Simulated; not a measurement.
# I2S2Ga2, r2SCAN: a self-consistent calculation at fixed positions

Program: an electronic-structure code (development build), plane waves with its own PAW datasets. The cell is a known structure type with other elements put in, at an estimated volume. It was generated, and needn't be a real material.

## Input

Lengths are in Å, energies in eV and positions fractional. Keys for the starting density, mixing and convergence are left out.

```yaml
crystal:
  lattice:
    - [4.287412, 0.0, 0.0]
    - [-2.143706, 3.713012, 0.0]
    - [0.0, -2.475338, 10.29042]
  atoms:
    - { symbol: I, position: [0.1159, 0.2318, 0.3477] }
    - { symbol: I, position: [0.8841, 0.7682, 0.6523] }
    - { symbol: S, position: [0.3017, 0.6034, 0.9051] }
    - { symbol: S, position: [0.6983, 0.3966, 0.0949] }
    - { symbol: Ga, position: [0.3885, 0.777, 0.1655] }
    - { symbol: Ga, position: [0.6115, 0.223, 0.8345] }
kpoints:
  mp_grid: { grid: [5, 5, 2], shift: [0.0, 0.5, 0.0] }
magnetization:
  spin_polarized: false
scf:
  occupations: { method: fermi_dirac }
  lower_state_search: "off"
hamiltonian:
  pseudopotentials: { kind: paw }
  xc: r2scan
basis:
  ecutwfc: 500
```

## Result

- Free energy: -24449.2277 eV per cell, -4074.8713 eV per atom (its zero depends on the PAW datasets)
- Energy extrapolated to zero smearing: -24449.2123 eV per cell
- Valence electrons: 72
- k-points at the start of the run: 18
- Spin: not polarised

Electrons near each atom are the smooth valence density's integral over a sphere (radii in Å: I 1.40, S 1.32, Ga 1.40). The spheres may overlap, only waves up to 11 Å⁻¹ are summed, and the values aren't ionic charges.

| Atom | Electrons |
|---|---|
| I 1 | 15.06 |
| I 2 | 15.06 |
| S 3 | 5.25 |
| S 4 | 5.25 |
| Ga 5 | 11.63 |
| Ga 6 | 11.63 |

Long-wave Fourier components of the smooth valence density, as its integral over the cell times exp(-iG·r), in electrons:

| h k l | d, Å | Re | Im |
|---|---|---|---|
| 0 0 1 | 10.290 | 3.20 | 0.00 |
| 0 0 2 | 5.145 | -16.8 | 0.00 |
| 0 1 -1 | 3.686 | 0.27 | 0.00 |
| 1 0 0 | 3.686 | 0.27 | 0.00 |
| 1 -1 0 | 3.686 | 0.27 | 0.00 |
| 0 1 0 | 3.610 | 0.53 | 0.00 |
| 1 0 -1 | 3.610 | 0.53 | 0.00 |
| 1 -1 1 | 3.610 | 0.53 | 0.00 |
| 0 0 3 | 3.430 | 1.11 | 0.00 |
| 0 1 -2 | 3.346 | -37.7 | 0.00 |
| 1 0 1 | 3.346 | -37.7 | 0.00 |
| 1 -1 -1 | 3.346 | -37.7 | 0.00 |
| 0 1 1 | 3.182 | -7.19 | 0.00 |
| 1 0 -2 | 3.182 | -7.19 | 0.00 |

This state isn't known to be the ground state.
